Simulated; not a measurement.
# Au3Sn3La3, PBE: a self-consistent calculation at fixed positions

Program: an electronic-structure code (development build), plane waves with its own PAW datasets. The cell is a known structure type with other elements put in, at an estimated volume. It was generated, and needn't be a real material.

## Input

Lengths are in Å, energies in eV and positions fractional. Keys for the starting density, mixing and convergence are left out.

```yaml
crystal:
  lattice:
    - [7.744974, 0.0, 0.0]
    - [-3.872487, 6.707346, 0.0]
    - [0.0, 0.0, 4.325037]
  atoms:
    - { symbol: Au, position: [0.0, 0.0, 0.5] }
    - { symbol: Sn, position: [0.245, 0.0, 0.0] }
    - { symbol: Sn, position: [0.755, 0.755, 0.0] }
    - { symbol: Sn, position: [0.0, 0.245, 0.0] }
    - { symbol: Au, position: [0.3333, 0.6667, 0.0] }
    - { symbol: Au, position: [0.6667, 0.3333, 0.0] }
    - { symbol: La, position: [0.585, 0.0, 0.5] }
    - { symbol: La, position: [0.415, 0.415, 0.5] }
    - { symbol: La, position: [0.0, 0.585, 0.5] }
kpoints:
  mp_grid: { grid: [3, 3, 4], shift: [0.0, 0.0, 0.5] }
magnetization:
  spin_polarized: false
scf:
  occupations: { method: fermi_dirac }
  lower_state_search: "off"
hamiltonian:
  pseudopotentials: { kind: paw }
  xc: pbe
basis:
  ecutwfc: 420
```

## Result

- Free energy: -76277.8422 eV per cell, -8475.3158 eV per atom (its zero depends on the PAW datasets)
- Energy extrapolated to zero smearing: -76277.7292 eV per cell
- Valence electrons: 132
- k-points at the start of the run: 8
- Spin: not polarised

Electrons near each atom are the smooth valence density's integral over a sphere (radii in Å: Au 1.40, Sn 1.40, La 1.40). The spheres may overlap, only waves up to 11 Å⁻¹ are summed, and the values aren't ionic charges.

| Atom | Electrons |
|---|---|
| Au 1 | 17.96 |
| Sn 2 | 12.30 |
| Sn 3 | 12.30 |
| Sn 4 | 12.30 |
| Au 5 | 17.92 |
| Au 6 | 17.92 |
| La 7 | 8.22 |
| La 8 | 8.22 |
| La 9 | 8.22 |

Long-wave Fourier components of the smooth valence density, as the integral over the cell of the density times exp(-iG·r), in electrons:

| h k l | d, Å | Re | Im |
|---|---|---|---|
| 0 1 0 | 6.707 | 6.79 | 0.00 |
| 1 0 0 | 6.707 | 6.79 | 0.00 |
| 1 -1 0 | 6.707 | 6.77 | 0.00 |
| 0 0 1 | 4.325 | 27.0 | 0.00 |
| 1 1 0 | 3.873 | 26.0 | -8.23 |
| 1 -2 0 | 3.873 | 26.0 | -8.23 |
| 2 -1 0 | 3.873 | 26.0 | 8.23 |
| 0 1 1 | 3.635 | -13.2 | 0.00 |
| 0 1 -1 | 3.635 | -13.2 | 0.00 |
| 1 0 1 | 3.635 | -13.2 | 0.00 |
| 1 0 -1 | 3.635 | -13.2 | 0.00 |
| 1 -1 1 | 3.635 | -13.3 | 0.00 |
| 1 -1 -1 | 3.635 | -13.3 | 0.00 |
| 0 2 0 | 3.354 | 0.27 | 0.00 |

This state isn't known to be the ground state.
